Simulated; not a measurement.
# P4Au3AgHf2, a composed functional: a self-consistent calculation at fixed positions

Program: an electronic-structure code (development build), plane waves with its own PAW datasets. The cell is a crystal's, with a point defect. It was generated, and needn't be a real material.

## Input

Lengths are in Å, energies in eV and positions fractional. Keys for the starting density, mixing and convergence are left out.

```yaml
crystal:
  lattice:
    - [5.910015, 3.407492, -0.050946]
    - [-1.999197, 3.458054, -0.025479]
    - [1.934959, 3.373716, 6.405178]
  atoms:
    - { symbol: P, position: [0.036598, 0.37723, 0.269363] }
    - { symbol: P, position: [0.518965, 0.84344, 0.242282] }
    - { symbol: P, position: [0.429422, 0.143991, 0.750833] }
    - { symbol: P, position: [0.952534, 0.577335, 0.781432] }
    - { symbol: Au, position: [0.315808, 0.716695, 0.656326] }
    - { symbol: Au, position: [0.803, 0.152047, 0.667742] }
    - { symbol: Au, position: [0.171186, 0.85146, 0.33714] }
    - { symbol: Ag, position: [0.669502, 0.312159, 0.32866] }
    - { symbol: Hf, position: [0.017676, 0.035151, 0.013776] }
    - { symbol: Hf, position: [0.539561, 0.559454, 0.962261] }
kpoints:
  mp_grid: { grid: [3, 5, 3], shift: [0.0, 0.0, 0.0] }
magnetization:
  spin_polarized: false
scf:
  occupations: { method: fermi_dirac, width: 0.0676 }
  lower_state_search: "off"
hamiltonian:
  pseudopotentials: { kind: paw }
  xc: { exchange: { slater: 0.45, b88: 0.55 }, correlation: lyp }
basis:
  ecutwfc: 420
```

## Result

- Free energy: -80592.9030 eV per cell, -8059.2903 eV per atom (its zero depends on the PAW datasets)
- Energy extrapolated to zero smearing: -80592.8892 eV per cell
- Valence electrons: 148
- k-points at the start of the run: 23
- Spin: not polarised

Electrons near each atom are the smooth valence density's integral over a sphere (radii in Å: P 1.39, Au 1.40, Ag 1.40, Hf 1.40). The spheres may overlap, only waves up to 11 Å⁻¹ are summed, and the values aren't ionic charges.

| Atom | Electrons |
|---|---|
| P 1 | 5.09 |
| P 2 | 5.16 |
| P 3 | 5.19 |
| P 4 | 5.10 |
| Au 5 | 18.27 |
| Au 6 | 18.13 |
| Au 7 | 18.32 |
| Ag 8 | 18.38 |
| Hf 9 | 23.96 |
| Hf 10 | 23.99 |

Long-wave Fourier components of the smooth valence density, as its integral over the cell times exp(-iG·r), in electrons:

| h k l | d, Å | Re | Im |
|---|---|---|---|
| 0 0 1 | 6.442 | 11.9 | 2.60 |
| 1 0 0 | 6.066 | -0.86 | 2.90 |
| 1 0 1 | 5.992 | 0.10 | -2.74 |
| 0 1 0 | 3.829 | 7.62 | 2.33 |
| 0 1 1 | 3.801 | -7.43 | -1.93 |
| 1 0 -1 | 3.659 | 2.99 | 9.61 |
| 1 0 2 | 3.611 | 0.15 | -9.41 |
| 1 -1 0 | 3.449 | 0.65 | 0.17 |
| 1 1 1 | 3.445 | 2.34 | -17.3 |
| 2 0 1 | 3.411 | 14.3 | -13.0 |
| 0 0 2 | 3.221 | 1.88 | 6.30 |
| 1 1 0 | 3.061 | 71.9 | -16.7 |
| 1 -1 1 | 3.045 | 23.0 | 5.40 |
| 1 -1 -1 | 3.036 | 74.9 | 5.37 |

This state isn't known to be the ground state.
